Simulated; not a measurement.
# Co2Nd, r2SCAN: a self-consistent calculation at fixed positions

Program: an electronic-structure code (development build), plane waves with its own PAW datasets. The cell is a crystal's, with a point defect. It was generated, and needn't be a real material.

## Input

Lengths are in Å, energies in eV and positions fractional. Keys for the starting density, mixing and convergence are left out.

```yaml
crystal:
  lattice:
    - [-0.053442, 3.874033, 0.138992]
    - [3.914845, -0.053442, 0.004121]
    - [1.925692, 1.741359, -4.687184]
  atoms:
    - { symbol: Co, position: [0.987113, 0.986822, 0.964559] }
    - { symbol: Nd, position: [0.760182, 0.160034, 0.524593] }
    - { symbol: Co, position: [0.259362, 0.729939, 0.531539] }
kpoints:
  mp_grid: { grid: [5, 5, 4], shift: [0.0, 0.5, 0.0] }
magnetization:
  spin_polarized: false
scf:
  occupations: { method: cold, width: 0.0526 }
hamiltonian:
  pseudopotentials: { kind: paw }
  xc: r2scan
basis:
  ecutwfc: 500
```

## Result

- Free energy: -17601.4439 eV per cell, -5867.1480 eV per atom (its zero depends on the PAW datasets)
- Energy extrapolated to zero smearing: -17601.4433 eV per cell
- Valence electrons: 48
- k-points at the start of the run: 51
- Spin: not polarised

Electrons near each atom are the smooth valence density's integral over a sphere (radii in Å: Co 1.39, Nd 1.40). The spheres may overlap, only waves up to 11 Å⁻¹ are summed, and the values aren't ionic charges.

| Atom | Electrons |
|---|---|
| Co 1 | 16.14 |
| Nd 2 | 11.70 |
| Co 3 | 16.49 |

Long-wave Fourier components of the smooth valence density, as its integral over the cell times exp(-iG·r), in electrons:

| h k l | d, Å | Re | Im |
|---|---|---|---|
| 0 0 1 | 4.750 | -9.86 | 7.83 |
| 1 0 0 | 3.673 | 13.4 | -4.62 |
| 0 1 0 | 3.623 | 16.3 | 8.01 |
| 0 1 1 | 3.614 | 8.82 | -2.25 |
| 1 0 1 | 3.494 | 14.6 | 9.68 |
| 1 -1 0 | 2.789 | -4.53 | 5.66 |
| 1 1 1 | 2.713 | -6.07 | 4.22 |
| 1 0 -1 | 2.540 | 10.1 | 4.50 |
| 0 1 -1 | 2.466 | 11.3 | -8.63 |
| 1 -1 -1 | 2.458 | 26.5 | -4.53 |
| 0 1 2 | 2.457 | 13.8 | 11.8 |
| 1 1 0 | 2.411 | 26.1 | 4.78 |
| 0 0 2 | 2.375 | 24.4 | -0.89 |
| 1 0 2 | 2.368 | 6.09 | -0.02 |

This state isn't known to be the ground state.
